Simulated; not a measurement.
# N2K2Br6, r2SCAN: a self-consistent calculation at fixed positions

Program: an electronic-structure code (development build), plane waves with its own PAW datasets. The cell is a known structure type with other elements put in, then strained and with its atoms displaced. It was generated, and needn't be a real material.

## Input

Lengths are in Å, energies in eV and positions fractional. Keys for the starting density, mixing and convergence are left out.

```yaml
crystal:
  lattice:
    - [-0.034894, 4.116114, 0.036182]
    - [9.081758, -2.134276, -0.288965]
    - [4.290973, -0.113683, -9.189763]
  atoms:
    - { symbol: "N", position: [0.736067, 0.456061, 0.587682] }
    - { symbol: "N", position: [0.270558, 0.523571, 0.447477] }
    - { symbol: K, position: [0.196459, 0.381869, 0.685995] }
    - { symbol: K, position: [0.829341, 0.616833, 0.31883] }
    - { symbol: Br, position: [0.327292, 0.688515, 0.753452] }
    - { symbol: Br, position: [0.712602, 0.3643, 0.24547] }
    - { symbol: Br, position: [0.626294, 0.24441, 0.923247] }
    - { symbol: Br, position: [0.378014, 0.782546, 0.04983] }
    - { symbol: Br, position: [0.05213, 0.111205, 0.665405] }
    - { symbol: Br, position: [0.989415, 0.922661, 0.358784] }
kpoints:
  mp_grid: { grid: [5, 3, 2], shift: [0.0, 0.0, 0.5] }
magnetization:
  spin_polarized: false
scf:
  occupations: { method: fermi_dirac }
  lower_state_search: "off"
hamiltonian:
  pseudopotentials: { kind: paw }
  xc: r2scan
basis:
  ecutwfc: 500
```

## Result

- Free energy: -20598.7336 eV per cell, -2059.8734 eV per atom (its zero depends on the PAW datasets)
- Energy extrapolated to zero smearing: -20598.3307 eV per cell
- Valence electrons: 70
- k-points at the start of the run: 15
- Spin: not polarised

Electrons near each atom are the smooth valence density's integral over a sphere (radii in Å: N 1.02, K 1.40, Br 1.40). The spheres may overlap, only waves up to 11 Å⁻¹ are summed, and the values aren't ionic charges.

| Atom | Electrons |
|---|---|
| N 1 | 4.22 |
| N 2 | 4.24 |
| K 3 | 8.30 |
| K 4 | 8.07 |
| Br 5 | 5.75 |
| Br 6 | 5.82 |
| Br 7 | 5.83 |
| Br 8 | 5.80 |
| Br 9 | 5.85 |
| Br 10 | 5.79 |

Long-wave Fourier components of the smooth valence density, as its integral over the cell times exp(-iG·r), in electrons:

| h k l | d, Å | Re | Im |
|---|---|---|---|
| 0 0 1 | 9.056 | -10.5 | 2.59 |
| 0 1 1 | 8.118 | 19.3 | 1.18 |
| 0 1 0 | 8.098 | -15.8 | -0.83 |
| 0 1 2 | 5.032 | -1.77 | 3.09 |
| 0 1 -1 | 5.019 | -1.57 | 0.40 |
| 0 2 1 | 4.534 | -15.6 | -3.57 |
| 0 0 2 | 4.528 | -9.93 | 0.67 |
| 0 2 2 | 4.059 | 7.14 | 0.85 |
| 0 2 0 | 4.049 | -0.35 | 2.91 |
| 1 -1 0 | 3.996 | -0.73 | -1.17 |
| 1 0 0 | 3.981 | 3.55 | -0.96 |
| 1 -1 -1 | 3.841 | 3.31 | -0.48 |
| 1 0 1 | 3.778 | 2.51 | -1.20 |
| 1 0 -1 | 3.524 | -22.3 | 2.52 |

This state isn't known to be the ground state.
